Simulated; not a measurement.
# Tb2Ga6, PBE: a self-consistent calculation at fixed positions

Program: an electronic-structure code (development build), plane waves with its own PAW datasets. The cell is a known structure type with other elements put in, at an estimated volume. It was generated, and needn't be a real material.

## Input

Lengths are in Å, energies in eV and positions fractional. Keys for the starting density, mixing and convergence are left out.

```yaml
crystal:
  lattice:
    - [4.24587217, 0.0, 4.24587217]
    - [0.0, 4.24587217, 0.0]
    - [4.24587217, 0.0, -4.24587217]
  atoms:
    - { symbol: Tb, position: [0.0, 0.0, 0.0] }
    - { symbol: Tb, position: [0.5, 0.0, 0.5] }
    - { symbol: Ga, position: [0.25, 0.5, 0.75] }
    - { symbol: Ga, position: [0.75, 0.5, 0.25] }
    - { symbol: Ga, position: [0.0, 0.0, 0.5] }
    - { symbol: Ga, position: [0.5, 0.0, 0.0] }
    - { symbol: Ga, position: [0.25, 0.5, 0.25] }
    - { symbol: Ga, position: [0.75, 0.5, 0.75] }
kpoints:
  mp_grid: { grid: [3, 4, 3], shift: [0.0, 0.0, 0.0] }
magnetization:
  spin_polarized: true
scf:
  occupations: { method: tetrahedron }
hamiltonian:
  pseudopotentials: { kind: paw }
  xc: pbe
basis:
  ecutwfc: 420
```

## Result

- Free energy: -42589.7308 eV per cell, -5323.7164 eV per atom (its zero depends on the PAW datasets)
- Valence electrons: 116
- k-points at the start of the run: 19 (the crystal's symmetry wasn't imposed)
- Spin: collinear
- Total spin moment of the cell: about 0.0 μB

Electrons near each atom are the smooth valence density's integral over a sphere (radii in Å: Tb 1.40, Ga 1.40). The spheres may overlap, only waves up to 11 Å⁻¹ are summed, and the values aren't ionic charges. The spin moments are the program's own, from other spheres that don't overlap.

| Atom | Electrons | Spin moment, μB |
|---|---|---|
| Tb 1 | 16.79 | -5.92 |
| Tb 2 | 16.79 | 5.92 |
| Ga 3 | 11.93 | 0.00 |
| Ga 4 | 11.93 | 0.00 |
| Ga 5 | 11.93 | 0.00 |
| Ga 6 | 11.93 | 0.00 |
| Ga 7 | 11.93 | 0.00 |
| Ga 8 | 11.93 | 0.00 |

Long-wave Fourier components of the smooth valence density, as its integral over the cell times exp(-iG·r), in electrons:

| h k l | d, Å | Re | Im |
|---|---|---|---|
| 0 1 0 | 4.246 | 7.52 | 0.00 |
| 1 0 1 | 4.246 | 7.54 | 0.00 |
| 1 0 -1 | 4.246 | 7.54 | 0.00 |
| 0 0 2 | 3.002 | 4.76 | 0.00 |
| 1 1 1 | 3.002 | 4.77 | 0.00 |
| 1 1 -1 | 3.002 | 4.77 | 0.00 |
| 1 -1 1 | 3.002 | 4.77 | 0.00 |
| 1 -1 -1 | 3.002 | 4.77 | 0.00 |
| 2 0 0 | 3.002 | 4.76 | 0.00 |
| 0 1 2 | 2.451 | 67.2 | 0.00 |
| 0 1 -2 | 2.451 | 67.2 | 0.00 |
| 2 1 0 | 2.451 | 67.2 | 0.00 |
| 2 -1 0 | 2.451 | 67.2 | 0.00 |
| 0 2 0 | 2.123 | 59.7 | 0.00 |

This state isn't known to be the ground state. An open f shell has many self-consistent states, and a run often ends in a higher one.
